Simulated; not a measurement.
# Ho4Cu8, PBE: a self-consistent calculation at fixed positions

Program: an electronic-structure code (development build), plane waves with its own PAW datasets. The cell is a slab in vacuum. It was generated, and needn't be a real material.

## Input

Lengths are in Å, energies in eV and positions fractional. Keys for the starting density, mixing and convergence are left out.

```yaml
crystal:
  lattice:
    - [5.473101, 0.0, 0.0]
    - [0.528423, 5.446849, 0.0]
    - [0.0, 0.0, 20.057958]
  atoms:
    - { symbol: Ho, position: [0.664168, 0.569404, 0.072888] }
    - { symbol: Ho, position: [0.407725, 0.29684, 0.25617] }
    - { symbol: Ho, position: [0.957338, 0.034111, 0.164162] }
    - { symbol: Ho, position: [0.663756, 0.789614, 0.354275] }
    - { symbol: Cu, position: [0.14726, 0.83588, 0.033918] }
    - { symbol: Cu, position: [0.896137, 0.543182, 0.224086] }
    - { symbol: Cu, position: [0.465564, 0.127892, 0.109647] }
    - { symbol: Cu, position: [0.135833, 0.836584, 0.293017] }
    - { symbol: Cu, position: [0.759437, 0.077595, 0.014558] }
    - { symbol: Cu, position: [0.46936, 0.746617, 0.207128] }
    - { symbol: Cu, position: [0.204579, 0.503032, 0.127363] }
    - { symbol: Cu, position: [0.897235, 0.25171, 0.311485] }
kpoints:
  mp_grid: { grid: [4, 4, 1], shift: [0.0, 0.0, 0.0] }
magnetization:
  spin_polarized: false
scf:
  occupations: { method: fermi_dirac }
  lower_state_search: "off"
hamiltonian:
  pseudopotentials: { kind: paw }
  xc: pbe
basis:
  ecutwfc: 420
```

## Result

- Free energy: -98267.5295 eV per cell, -8188.9608 eV per atom (its zero depends on the PAW datasets)
- Energy extrapolated to zero smearing: -98266.0750 eV per cell
- Valence electrons: 236
- k-points at the start of the run: 10
- Spin: not polarised

Electrons near each atom are the smooth valence density's integral over a sphere (radii in Å: Ho 1.40, Cu 1.40). The spheres may overlap, only waves up to 11 Å⁻¹ are summed, and the values aren't ionic charges.

| Atom | Electrons |
|---|---|
| Ho 1 | 18.93 |
| Ho 2 | 18.98 |
| Ho 3 | 18.95 |
| Ho 4 | 18.90 |
| Cu 5 | 18.29 |
| Cu 6 | 18.59 |
| Cu 7 | 18.49 |
| Cu 8 | 18.48 |
| Cu 9 | 18.33 |
| Cu 10 | 18.50 |
| Cu 11 | 18.56 |
| Cu 12 | 18.45 |

Long-wave Fourier components of the smooth valence density, as the integral over the cell of the density times exp(-iG·r), in electrons:

| h k l | d, Å | Re | Im |
|---|---|---|---|
| 0 0 1 | 20.058 | 76.8 | -168 |
| 0 0 2 | 10.029 | -46.9 | -53.3 |
| 0 0 3 | 6.686 | 22.3 | -3.46 |
| 1 0 0 | 5.447 | 5.53 | 13.0 |
| 0 1 0 | 5.447 | 11.2 | 17.9 |
| 1 0 1 | 5.257 | -0.59 | -7.82 |
| 1 0 -1 | 5.257 | -4.00 | 1.43 |
| 0 1 1 | 5.256 | 19.0 | 3.81 |
| 0 1 -1 | 5.256 | -2.79 | -3.73 |
| 0 0 4 | 5.014 | 12.4 | -45.1 |
| 1 0 2 | 4.787 | -26.2 | 22.4 |
| 1 0 -2 | 4.787 | 11.7 | 3.56 |
| 0 1 2 | 4.787 | 15.6 | 12.1 |
| 0 1 -2 | 4.787 | 25.1 | -8.19 |

This state isn't known to be the ground state. Spin polarisation was switched off, and a magnetic state may lie much lower.
